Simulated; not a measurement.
# Sn2O4N, r2SCAN: a self-consistent calculation at fixed positions

Program: an electronic-structure code (development build), plane waves with its own PAW datasets. The cell is a crystal's, with a point defect. It was generated, and needn't be a real material.

## Input

Lengths are in Å, energies in eV and positions fractional. Keys for the starting density, mixing and convergence are left out.

```yaml
crystal:
  lattice:
    - [4.947146, -0.025693, -0.04095]
    - [-0.025693, 4.920854, -0.016718]
    - [-0.02756, -0.011252, 3.29399]
  atoms:
    - { symbol: Sn, position: [0.004571, 0.993543, 0.988894] }
    - { symbol: Sn, position: [0.516594, 0.499643, 0.49362] }
    - { symbol: O, position: [0.287013, 0.306487, 0.975422] }
    - { symbol: O, position: [0.199022, 0.792838, 0.534122] }
    - { symbol: O, position: [0.701843, 0.703624, 0.969944] }
    - { symbol: O, position: [0.828283, 0.203104, 0.508461] }
    - { symbol: "N", position: [0.477168, 0.026528, 0.785599] }
kpoints:
  mp_grid: { grid: [4, 4, 6], shift: [0.0, 0.5, 0.0] }
magnetization:
  spin_polarized: false
scf:
  occupations: { method: fermi_dirac }
  lower_state_search: "off"
hamiltonian:
  pseudopotentials: { kind: paw }
  xc: r2scan
total_charge: 2
basis:
  ecutwfc: 500
```

## Result

- Free energy: -14749.0244 eV per cell, -2107.0035 eV per atom (its zero depends on the PAW datasets)
- Energy extrapolated to zero smearing: -14748.9661 eV per cell
- Valence electrons: 55
- k-points at the start of the run: 48
- Spin: not polarised

Electrons near each atom are the smooth valence density's integral over a sphere (radii in Å: Sn 1.40, O 0.95, N 1.02). The spheres may overlap, only waves up to 11 Å⁻¹ are summed, and the values aren't ionic charges.

| Atom | Electrons |
|---|---|
| Sn 1 | 12.25 |
| Sn 2 | 12.04 |
| O 3 | 5.56 |
| O 4 | 5.54 |
| O 5 | 5.62 |
| O 6 | 5.57 |
| N 7 | 4.20 |

Long-wave Fourier components of the smooth valence density, as its integral over the cell times exp(-iG·r), in electrons:

| h k l | d, Å | Re | Im |
|---|---|---|---|
| 1 0 0 | 4.946 | -2.57 | -0.14 |
| 0 1 0 | 4.921 | 3.62 | -0.12 |
| 1 -1 0 | 3.507 | 16.6 | -1.20 |
| 1 1 0 | 3.470 | 15.7 | -1.50 |
| 0 0 1 | 3.294 | 0.66 | 6.32 |
| 1 0 -1 | 2.763 | 7.91 | 0.85 |
| 0 1 -1 | 2.746 | 10.9 | -2.80 |
| 0 1 1 | 2.728 | 10.1 | 3.76 |
| 1 0 1 | 2.721 | 9.68 | -2.77 |
| 2 0 0 | 2.473 | 4.28 | -0.64 |
| 0 2 0 | 2.460 | 3.55 | -0.06 |
| 1 -1 -1 | 2.409 | 11.5 | 1.57 |
| 1 1 -1 | 2.409 | -13.8 | 3.42 |
| 1 -1 1 | 2.393 | 13.3 | -1.61 |

This state isn't known to be the ground state.
